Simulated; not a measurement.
# S8Ta4, PBE with spin-orbit coupling: a self-consistent calculation at fixed positions

Program: an electronic-structure code (development build), plane waves with its own PAW datasets. The cell is a known structure type with other elements put in, at an estimated volume. It was generated, and needn't be a real material.

## Input

Lengths are in Å, energies in eV and positions fractional. Keys for the starting density, mixing and convergence are left out.

```yaml
crystal:
  lattice:
    - [1.65923, 2.87387, 0.0]
    - [-1.65923, 2.87387, 0.0]
    - [0.0, 0.0, 24.154211]
  atoms:
    - { symbol: S, position: [0.3333, 0.3334, 0.684] }
    - { symbol: S, position: [0.6666, 0.6667, 0.184] }
    - { symbol: S, position: [0.3333, 0.3334, 0.816] }
    - { symbol: S, position: [0.6667, 0.6667, 0.316] }
    - { symbol: S, position: [0.3333, 0.3334, 0.06569] }
    - { symbol: S, position: [0.6666, 0.6667, 0.56569] }
    - { symbol: S, position: [0.3333, 0.3334, 0.43431] }
    - { symbol: S, position: [0.6667, 0.6667, 0.93431] }
    - { symbol: Ta, position: [0.0, 0.0, 0.0] }
    - { symbol: Ta, position: [0.0, 0.0, 0.5] }
    - { symbol: Ta, position: [0.0, 0.0, 0.25] }
    - { symbol: Ta, position: [0.0, 0.0, 0.75] }
kpoints:
  mp_grid: { grid: [6, 6, 1], shift: [0.0, 0.0, 0.5] }
magnetization:
  noncollinear: true
  spin_orbit: true
scf:
  occupations: { method: fermi_dirac, width: 0.0381 }
hamiltonian:
  pseudopotentials: { kind: paw_fr }
  xc: pbe
basis:
  ecutwfc: 420
```

## Result

- Free energy: -47048.2034 eV per cell, -3920.6836 eV per atom (its zero depends on the PAW datasets)
- Energy extrapolated to zero smearing: -47048.1849 eV per cell
- Valence electrons: 100
- k-points at the start of the run: 13
- Spin: spinor wavefunctions, with every site's spin moment under 0.01 μB

Electrons near each atom are the smooth valence density's integral over a sphere (radii in Å: S 1.32, Ta 1.40). The spheres may overlap, only waves up to 11 Å⁻¹ are summed, and the values aren't ionic charges.

| Atom | Electrons |
|---|---|
| S 1 | 5.45 |
| S 2 | 5.45 |
| S 3 | 5.45 |
| S 4 | 5.45 |
| S 5 | 5.43 |
| S 6 | 5.43 |
| S 7 | 5.43 |
| S 8 | 5.43 |
| Ta 9 | 11.28 |
| Ta 10 | 11.28 |
| Ta 11 | 11.28 |
| Ta 12 | 11.28 |

Long-wave Fourier components of the smooth valence density, as its integral over the cell times exp(-iG·r), in electrons:

| h k l | d, Å | Re | Im |
|---|---|---|---|
| 0 0 4 | 6.039 | 39.3 | 0.00 |
| 0 0 6 | 4.026 | 0.14 | 0.00 |
| 0 0 8 | 3.019 | 5.23 | 0.00 |
| 0 1 0 | 2.874 | 15.1 | 0.00 |
| 1 0 0 | 2.874 | 15.1 | 0.00 |
| 1 1 0 | 2.874 | 15.1 | 0.00 |
| 0 1 1 | 2.854 | 4.35 | 0.00 |
| 0 1 -1 | 2.854 | -4.35 | 0.00 |
| 1 0 1 | 2.854 | 4.35 | 0.00 |
| 1 0 -1 | 2.854 | -4.34 | 0.00 |
| 1 1 1 | 2.854 | -4.35 | 0.00 |
| 1 1 -1 | 2.854 | 4.34 | 0.00 |
| 0 1 3 | 2.707 | -9.45 | 0.00 |
| 0 1 -3 | 2.707 | 9.45 | 0.00 |

This state isn't known to be the ground state.
